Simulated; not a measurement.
# Eu2Si4, PBE: a self-consistent calculation at fixed positions

Program: an electronic-structure code (development build), plane waves with its own PAW datasets. The cell matches entry 1527357 of the Crystallography Open Database, at 0.993 times its volume per atom.

## Input

Lengths are in Å, energies in eV and positions fractional. Keys for the starting density, mixing and convergence are left out.

```yaml
crystal:
  lattice:
    - [-2.14706083, 2.14706083, 6.80933557]
    - [2.14706083, -2.14706083, 6.80933557]
    - [2.14706083, 2.14706083, -6.80933557]
  atoms:
    - { symbol: Eu, position: [0.0, 0.0, 0.0], spin: 7.0 }
    - { symbol: Eu, position: [0.75, 0.25, 0.5], spin: -7.0 }
    - { symbol: Si, position: [0.414, 0.414, 0.0] }
    - { symbol: Si, position: [0.164, 0.664, 0.5] }
    - { symbol: Si, position: [0.336, 0.836, 0.5] }
    - { symbol: Si, position: [0.586, 0.586, 0.0] }
kpoints:
  mp_grid: { grid: [5, 5, 6], shift: [0.0, 0.0, 0.5] }
magnetization:
  spin_polarized: true
scf:
  occupations: { method: fermi_dirac }
hamiltonian:
  pseudopotentials: { kind: paw }
  xc: pbe
basis:
  ecutwfc: 420
```

## Result

- Free energy: -20079.5474 eV per cell, -3346.5912 eV per atom (its zero depends on the PAW datasets)
- Energy extrapolated to zero smearing: -20079.4732 eV per cell
- Valence electrons: 50
- k-points at the start of the run: 45
- Spin: collinear
- Total spin moment of the cell: about 0.0 μB

Electrons near each atom are the smooth valence density's integral over a sphere (radii in Å: Eu 1.40, Si 1.40). The spheres may overlap, only waves up to 11 Å⁻¹ are summed, and the values aren't ionic charges. The spin moments are the program's own, from other spheres that don't overlap.

| Atom | Electrons | Spin moment, μB |
|---|---|---|
| Eu 1 | 14.83 | 6.64 |
| Eu 2 | 14.83 | -6.64 |
| Si 3 | 3.51 | -0.01 |
| Si 4 | 3.51 | 0.01 |
| Si 5 | 3.51 | 0.01 |
| Si 6 | 3.51 | -0.01 |

Long-wave Fourier components of the smooth valence density, as its integral over the cell times exp(-iG·r), in electrons:

| h k l | d, Å | Re | Im |
|---|---|---|---|
| 0 1 0 | 4.095 | 8.67 | -8.67 |
| 0 1 -1 | 4.095 | 8.67 | 8.67 |
| 1 0 0 | 4.095 | 8.67 | 8.67 |
| 1 0 -1 | 4.095 | 8.67 | -8.67 |
| 2 2 -2 | 3.405 | 18.1 | 0.00 |
| 1 2 -2 | 3.120 | 10.1 | -10.1 |
| 1 2 -1 | 3.120 | 10.1 | 10.1 |
| 2 1 -2 | 3.120 | 10.1 | 10.1 |
| 2 1 -1 | 3.120 | 10.1 | -10.1 |
| 0 2 -1 | 2.773 | 19.5 | 0.00 |
| 1 1 0 | 2.773 | 19.5 | 0.00 |
| 1 1 -2 | 2.773 | 19.5 | 0.00 |
| 2 0 -1 | 2.773 | 19.5 | 0.00 |
| 3 2 -2 | 2.300 | 7.86 | 7.86 |

This state isn't known to be the ground state.
